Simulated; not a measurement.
# BiCl3, HSE06: a self-consistent calculation at fixed positions

Program: an electronic-structure code (development build), plane waves with its own PAW datasets. The system is an isolated atom, molecule or cluster in a periodic box.

## Input

Lengths are in Å, energies in eV and positions fractional. Keys for the starting density, mixing and convergence are left out.

```yaml
crystal:
  lattice:
    - [11.266303, 0.0, 0.0]
    - [0.0, 10.049335, 0.0]
    - [0.0, 0.0, 10.203082]
  atoms:
    - { symbol: Bi, position: [0.470820197, 0.529765904, 0.461419357] }
    - { symbol: Cl, position: [0.319088943, 0.64226957, 0.352339882] }
    - { symbol: Cl, position: [0.428448402, 0.35773043, 0.647660118] }
    - { symbol: Cl, position: [0.680911057, 0.581494924, 0.423351907] }
kpoints:
  mp_grid: { grid: [1, 1, 1], shift: [0, 0, 0] }
magnetization:
  spin_polarized: false
scf:
  occupations: { method: fermi_dirac }
hamiltonian:
  pseudopotentials: { kind: paw }
  xc: hse06
basis:
  ecutwfc: 420
```

## Result

- Free energy: -15642.4785 eV per cell, -3910.6196 eV per atom (its zero depends on the PAW datasets)
- Valence electrons: 36
- k-points at the start of the run: 1
- Spin: not polarised

Electrons near each atom are the smooth valence density's integral over a sphere (radii in Å: Bi 1.40, Cl 1.28). The spheres may overlap, only waves up to 11 Å⁻¹ are summed, and the values aren't ionic charges.

| Atom | Electrons |
|---|---|
| Bi 1 | 12.67 |
| Cl 2 | 6.26 |
| Cl 3 | 6.16 |
| Cl 4 | 6.20 |

Long-wave Fourier components of the smooth valence density, as its integral over the cell times exp(-iG·r), in electrons:

| h k l | d, Å | Re | Im |
|---|---|---|---|
| 1 0 0 | 11.266 | -25.3 | -5.42 |
| 0 0 1 | 10.203 | -27.2 | -6.26 |
| 0 1 0 | 10.049 | -27.6 | 5.70 |
| 1 0 1 | 7.563 | 19.5 | 4.02 |
| 1 0 -1 | 7.563 | 19.9 | 0.50 |
| 1 1 0 | 7.499 | 19.9 | 1.39 |
| 1 -1 0 | 7.499 | 20.1 | 3.80 |
| 0 1 1 | 7.160 | 31.7 | 0.51 |
| 0 1 -1 | 7.160 | 11.7 | -10.4 |
| 1 1 1 | 6.043 | -22.1 | -5.29 |
| 1 1 -1 | 6.043 | -9.12 | 7.13 |
| 1 -1 1 | 6.043 | -11.1 | -1.17 |
| 1 -1 -1 | 6.043 | -22.8 | -4.31 |
| 2 0 0 | 5.633 | 7.01 | 8.75 |

This state isn't known to be the ground state.
